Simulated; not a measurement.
# Bi4, HSE06: a self-consistent calculation at fixed positions

Program: an electronic-structure code (development build), plane waves with its own PAW datasets. The cell is a known structure type with other elements put in, at an estimated volume. It was generated, and needn't be a real material.

## Input

Lengths are in Å, energies in eV and positions fractional. Keys for the starting density, mixing and convergence are left out.

```yaml
crystal:
  lattice:
    - [-4.152366, 0.0, 0.0]
    - [0.0, -5.090366, 0.0]
    - [2.076183, 0.0, 6.268585]
  atoms:
    - { symbol: Bi, position: [0.098, 0.91, 0.196] }
    - { symbol: Bi, position: [0.598, 0.59, 0.196] }
    - { symbol: Bi, position: [0.902, 0.09, 0.804] }
    - { symbol: Bi, position: [0.402, 0.41, 0.804] }
kpoints:
  mp_grid: { grid: [3, 3, 2], shift: [0, 0, 0] }
magnetization:
  spin_polarized: false
scf:
  occupations: { method: fermi_dirac }
hamiltonian:
  pseudopotentials: { kind: paw }
  xc: hse06
basis:
  ecutwfc: 420
```

## Result

The hybrid ran on the mesh above. Its free energy and density were then corrected to a 5×4×3 mesh, by adding the change that a PBE run showed between the two meshes.

- Free energy: -49596.9755 eV per cell, -12399.2439 eV per atom (its zero depends on the PAW datasets)
- Valence electrons: 60
- k-points at the start of the run: 8
- Spin: not polarised

Electrons near each atom are the smooth valence density's integral over a sphere (radii in Å: Bi 1.40). The spheres may overlap, only waves up to 11 Å⁻¹ are summed, and the values aren't ionic charges.

| Atom | Electrons |
|---|---|
| Bi 1 | 13.20 |
| Bi 2 | 13.20 |
| Bi 3 | 13.20 |
| Bi 4 | 13.20 |

Long-wave Fourier components of the smooth valence density, as its integral over the cell times exp(-iG·r), in electrons:

| h k l | d, Å | Re | Im |
|---|---|---|---|
| 0 0 1 | 6.269 | 16.8 | 0.00 |
| 0 1 1 | 3.952 | 20.3 | 0.00 |
| 0 1 -1 | 3.952 | -20.3 | 0.00 |
| 0 0 2 | 3.134 | -25.7 | 0.00 |
| 1 1 0 | 3.117 | 22.8 | 0.00 |
| 1 1 -1 | 3.117 | 22.8 | 0.00 |
| 1 -1 0 | 3.117 | 22.8 | 0.00 |
| 1 -1 -1 | 3.117 | 22.8 | 0.00 |
| 0 1 2 | 2.669 | 9.38 | 0.00 |
| 0 1 -2 | 2.669 | -9.38 | 0.00 |
| 1 1 1 | 2.550 | -6.10 | 0.00 |
| 1 1 -2 | 2.550 | -6.09 | 0.00 |
| 1 -1 1 | 2.550 | -6.10 | 0.00 |
| 1 -1 -2 | 2.550 | -6.09 | 0.00 |

This state isn't known to be the ground state.
